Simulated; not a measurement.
# Os2LuSi2, HSE06: a self-consistent calculation at fixed positions

Program: an electronic-structure code (development build), plane waves with its own PAW datasets. The cell is strained, with displaced atoms. It was generated, and needn't be a real material.

## Input

Lengths are in Å, energies in eV and positions fractional. Keys for the starting density, mixing and convergence are left out.

```yaml
crystal:
  lattice:
    - [-0.00144, 4.070207, -0.002252]
    - [4.075701, -0.00144, 0.000868]
    - [2.036122, 2.037001, -4.73471]
  atoms:
    - { symbol: Os, position: [0.732772, 0.261181, 0.472066] }
    - { symbol: Os, position: [0.236569, 0.761284, 0.502199] }
    - { symbol: Lu, position: [0.991456, 0.033233, 0.986083] }
    - { symbol: Si, position: [0.400998, 0.387129, 0.224257] }
    - { symbol: Si, position: [0.605184, 0.638608, 0.743114] }
kpoints:
  mp_grid: { grid: [3, 3, 3], shift: [0, 0, 0] }
magnetization:
  spin_polarized: false
scf:
  occupations: { method: fermi_dirac }
hamiltonian:
  pseudopotentials: { kind: paw }
  xc: hse06
basis:
  ecutwfc: 420
```

## Result

The hybrid ran on the mesh above. Its free energy and density were then corrected to a 5×5×4 mesh, by adding the change that a PBE run showed between the two meshes.

- Free energy: -38779.8641 eV per cell, -7755.9728 eV per atom (its zero depends on the PAW datasets)
- Valence electrons: 65
- k-points at the start of the run: 14
- Spin: not polarised

Electrons near each atom are the smooth valence density's integral over a sphere (radii in Å: Os 1.40, Lu 1.40, Si 1.40). The spheres may overlap, only waves up to 11 Å⁻¹ are summed, and the values aren't ionic charges.

| Atom | Electrons |
|---|---|
| Os 1 | 15.31 |
| Os 2 | 15.27 |
| Lu 3 | 22.87 |
| Si 4 | 4.38 |
| Si 5 | 4.37 |

Long-wave Fourier components of the smooth valence density, as its integral over the cell times exp(-iG·r), in electrons:

| h k l | d, Å | Re | Im |
|---|---|---|---|
| 0 0 1 | 4.734 | -3.96 | -0.18 |
| 0 1 0 | 3.744 | 16.3 | -3.79 |
| 0 1 1 | 3.743 | 14.2 | -2.42 |
| 1 0 1 | 3.741 | 19.1 | 2.93 |
| 1 0 0 | 3.738 | 16.1 | 1.06 |
| 1 -1 0 | 2.881 | 0.85 | 1.54 |
| 1 1 1 | 2.879 | 1.38 | -3.02 |
| 0 1 -1 | 2.496 | 16.6 | -4.77 |
| 1 0 2 | 2.495 | 12.7 | 2.83 |
| 0 1 2 | 2.495 | 18.6 | -0.18 |
| 1 0 -1 | 2.493 | 14.6 | -0.62 |
| 1 -1 1 | 2.462 | 27.8 | 8.64 |
| 1 1 2 | 2.460 | 28.7 | 2.92 |
| 1 -1 -1 | 2.460 | 29.2 | 3.84 |

This state isn't known to be the ground state.
